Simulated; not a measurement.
# Nb4Ir4Ge4, a composed functional: a self-consistent calculation at fixed positions

Program: an electronic-structure code (development build), plane waves with its own PAW datasets. The cell is a slab in vacuum. It was generated, and needn't be a real material.

## Input

Lengths are in Å, energies in eV and positions fractional. Keys for the starting density, mixing and convergence are left out.

```yaml
crystal:
  lattice:
    - [3.926153, 0.0, 0.0]
    - [-0.038777, 7.390834, 0.0]
    - [0.0, 0.0, 22.83864201]
  atoms:
    - { symbol: Nb, position: [0.25663, 0.679885, 0.40699577] }
    - { symbol: Nb, position: [0.768462, 0.188848, 0.56055343] }
    - { symbol: Nb, position: [0.261642, 0.833987, 0.54508824] }
    - { symbol: Nb, position: [0.753578, 0.325006, 0.41927054] }
    - { symbol: Ir, position: [0.269524, 0.450536, 0.51099087] }
    - { symbol: Ir, position: [0.749408, 0.942417, 0.45337108] }
    - { symbol: Ir, position: [0.245842, 0.060184, 0.37217624] }
    - { symbol: Ir, position: [0.764253, 0.572686, 0.59363382] }
    - { symbol: Ge, position: [0.283064, 0.3879, 0.61900951] }
    - { symbol: Ge, position: [0.769893, 0.891515, 0.62782376] }
    - { symbol: Ge, position: [0.257318, 0.132989, 0.47873155] }
    - { symbol: Ge, position: [0.764358, 0.629663, 0.48555368] }
kpoints:
  mp_grid: { grid: [5, 3, 1], shift: [0.0, 0.5, 0.0] }
magnetization:
  spin_polarized: false
scf:
  occupations: { method: fermi_dirac }
  lower_state_search: "off"
hamiltonian:
  pseudopotentials: { kind: paw }
  xc: { exchange: pbe, correlation: pbe }
efield:
  axis: 3
  dipole_correction: true
  amplitude: 0.262
basis:
  ecutwfc: 420
```

## Result

- Free energy: -83126.9709 eV per cell, -6927.2476 eV per atom (its zero depends on the PAW datasets)
- Energy extrapolated to zero smearing: -83126.7754 eV per cell
- Valence electrons: 176
- k-points at the start of the run: 8
- Spin: not polarised

Electrons near each atom are the smooth valence density's integral over a sphere (radii in Å: Nb 1.40, Ir 1.40, Ge 1.40). The spheres may overlap, only waves up to 11 Å⁻¹ are summed, and the values aren't ionic charges.

| Atom | Electrons |
|---|---|
| Nb 1 | 11.10 |
| Nb 2 | 11.23 |
| Nb 3 | 11.24 |
| Nb 4 | 11.09 |
| Ir 5 | 16.27 |
| Ir 6 | 16.13 |
| Ir 7 | 15.74 |
| Ir 8 | 16.12 |
| Ge 9 | 13.17 |
| Ge 10 | 12.95 |
| Ge 11 | 13.68 |
| Ge 12 | 13.76 |

Long-wave Fourier components of the smooth valence density, as the integral over the cell of the density times exp(-iG·r), in electrons:

| h k l | d, Å | Re | Im |
|---|---|---|---|
| 0 0 1 | 22.839 | -152 | 4.84 |
| 0 0 2 | 11.419 | 93.0 | -6.30 |
| 0 0 3 | 7.613 | -28.3 | 2.71 |
| 0 1 0 | 7.391 | 0.25 | 0.83 |
| 0 1 1 | 7.032 | -2.76 | -15.5 |
| 0 1 -1 | 7.032 | 6.60 | 13.6 |
| 0 1 2 | 6.205 | -0.33 | 23.1 |
| 0 1 -2 | 6.205 | -12.2 | -20.9 |
| 0 0 4 | 5.710 | -14.4 | 4.84 |
| 0 1 3 | 5.303 | 5.32 | -20.6 |
| 0 1 -3 | 5.303 | 11.3 | 18.9 |
| 0 0 5 | 4.568 | 24.0 | -12.9 |
| 0 1 4 | 4.518 | -7.37 | 11.0 |
| 0 1 -4 | 4.518 | -3.48 | -10.7 |

This state isn't known to be the ground state.
